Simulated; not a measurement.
# Y4In2Pb4, PBE: a self-consistent calculation at fixed positions

Program: an electronic-structure code (development build), plane waves with its own PAW datasets. The cell is a known structure type with other elements put in, at an estimated volume. It was generated, and needn't be a real material.

## Input

Lengths are in Å, energies in eV and positions fractional. Keys for the starting density, mixing and convergence are left out.

```yaml
crystal:
  lattice:
    - [7.901924, 0.0, 0.0]
    - [0.0, 7.901924, 0.0]
    - [0.0, 0.0, 4.533783]
  atoms:
    - { symbol: "Y", position: [0.17836, 0.67836, 0.5] }
    - { symbol: "Y", position: [0.32164, 0.17836, 0.5] }
    - { symbol: "Y", position: [0.82164, 0.32164, 0.5] }
    - { symbol: "Y", position: [0.67836, 0.82164, 0.5] }
    - { symbol: In, position: [0.0, 0.0, 0.0] }
    - { symbol: In, position: [0.5, 0.5, 0.0] }
    - { symbol: Pb, position: [0.37868, 0.87868, 0.0] }
    - { symbol: Pb, position: [0.12132, 0.37868, 0.0] }
    - { symbol: Pb, position: [0.62132, 0.12132, 0.0] }
    - { symbol: Pb, position: [0.87868, 0.62132, 0.0] }
kpoints:
  mp_grid: { grid: [3, 3, 4], shift: [0.5, 0.5, 0.5] }
magnetization:
  spin_polarized: false
scf:
  occupations: { method: fermi_dirac, width: 0.0174 }
  lower_state_search: "off"
hamiltonian:
  pseudopotentials: { kind: paw }
  xc: pbe
basis:
  ecutwfc: 420
```

## Result

- Free energy: -74219.2176 eV per cell, -7421.9218 eV per atom (its zero depends on the PAW datasets)
- Energy extrapolated to zero smearing: -74219.2090 eV per cell
- Valence electrons: 126
- k-points at the start of the run: 6
- Spin: not polarised

Electrons near each atom are the smooth valence density's integral over a sphere (radii in Å: Y 1.40, In 1.40, Pb 1.40). The spheres may overlap, only waves up to 11 Å⁻¹ are summed, and the values aren't ionic charges.

| Atom | Electrons |
|---|---|
| Y 1 | 8.79 |
| Y 2 | 8.79 |
| Y 3 | 8.79 |
| Y 4 | 8.79 |
| In 5 | 11.42 |
| In 6 | 11.42 |
| Pb 7 | 12.28 |
| Pb 8 | 12.28 |
| Pb 9 | 12.28 |
| Pb 10 | 12.28 |

Long-wave Fourier components of the smooth valence density, as its integral over the cell times exp(-iG·r), in electrons:

| h k l | d, Å | Re | Im |
|---|---|---|---|
| 1 1 0 | 5.588 | -8.60 | 0.00 |
| 1 -1 0 | 5.588 | -8.60 | 0.00 |
| 0 0 1 | 4.534 | 31.4 | 0.00 |
| 0 2 0 | 3.951 | 3.44 | 0.00 |
| 2 0 0 | 3.951 | 3.44 | 0.00 |
| 1 2 0 | 3.534 | 6.92 | 0.00 |
| 1 -2 0 | 3.534 | -6.92 | 0.00 |
| 2 1 0 | 3.534 | -6.92 | 0.00 |
| 2 -1 0 | 3.534 | 6.92 | 0.00 |
| 1 1 1 | 3.521 | 3.57 | 0.00 |
| 1 1 -1 | 3.521 | 3.57 | 0.00 |
| 1 -1 1 | 3.521 | 3.57 | 0.00 |
| 1 -1 -1 | 3.521 | 3.57 | 0.00 |
| 0 2 1 | 2.979 | 29.0 | 0.00 |

This state isn't known to be the ground state.
